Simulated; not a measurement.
# Co2Pr2Al, PBE: a self-consistent calculation at fixed positions

Program: an electronic-structure code (development build), plane waves with its own PAW datasets. The cell is strained, with displaced atoms. It was generated, and needn't be a real material.

## Input

Lengths are in Å, energies in eV and positions fractional. Keys for the starting density, mixing and convergence are left out.

```yaml
crystal:
  lattice:
    - [0.033721, 5.602212, 0.022821]
    - [4.31116, 0.025167, -0.03553]
    - [2.209772, 2.795794, -4.324125]
  atoms:
    - { symbol: Co, position: [0.811133, 0.498044, 0.944918] }
    - { symbol: Co, position: [0.226182, 0.520114, 0.9626] }
    - { symbol: Pr, position: [0.255216, 0.835334, 0.383516] }
    - { symbol: Pr, position: [0.67328, 0.193834, 0.610584] }
    - { symbol: Al, position: [0.010984, 0.977579, 0.036766] }
kpoints:
  mp_grid: { grid: [4, 5, 4], shift: [0.5, 0.5, 0.0] }
magnetization:
  spin_polarized: true
scf:
  occupations: { method: gaussian, width: 0.0969 }
hamiltonian:
  pseudopotentials: { kind: paw }
  xc: pbe
basis:
  ecutwfc: 420
```

## Result

- Free energy: -24659.4411 eV per cell, -4931.8882 eV per atom (its zero depends on the PAW datasets)
- Energy extrapolated to zero smearing: -24659.4057 eV per cell
- Valence electrons: 63
- k-points at the start of the run: 40
- Spin: collinear
- Total spin moment of the cell: about 3.7 μB

Electrons near each atom are the smooth valence density's integral over a sphere (radii in Å: Co 1.39, Pr 1.40, Al 1.40). The spheres may overlap, only waves up to 11 Å⁻¹ are summed, and the values aren't ionic charges. The spin moments are the program's own, from other spheres that don't overlap.

| Atom | Electrons | Spin moment, μB |
|---|---|---|
| Co 1 | 16.65 | -0.75 |
| Co 2 | 16.76 | -0.50 |
| Pr 3 | 10.57 | 2.01 |
| Pr 4 | 10.51 | 2.15 |
| Al 5 | 2.36 | 0.02 |

Long-wave Fourier components of the smooth valence density, as the integral over the cell of the density times exp(-iG·r), in electrons:

| h k l | d, Å | Re | Im |
|---|---|---|---|
| 1 0 0 | 4.718 | 5.02 | -2.08 |
| 1 0 1 | 4.682 | 0.03 | -1.35 |
| 0 0 1 | 4.317 | 16.8 | 7.82 |
| 0 1 1 | 3.883 | -22.1 | -6.95 |
| 0 1 0 | 3.831 | -20.5 | 1.22 |
| 1 1 1 | 3.436 | -16.2 | -2.63 |
| 1 -1 0 | 3.397 | -20.4 | -3.70 |
| 2 0 1 | 2.801 | -12.3 | 3.13 |
| 1 1 2 | 2.700 | 5.43 | 0.26 |
| 1 -1 -1 | 2.694 | -0.42 | 5.54 |
| 1 1 0 | 2.678 | 2.78 | 1.77 |
| 1 -1 1 | 2.646 | -0.70 | 0.25 |
| 1 0 -1 | 2.569 | 14.0 | -1.43 |
| 1 0 2 | 2.551 | 11.0 | 3.58 |

This state isn't known to be the ground state. An open f shell has many self-consistent states, and a run often ends in a higher one.
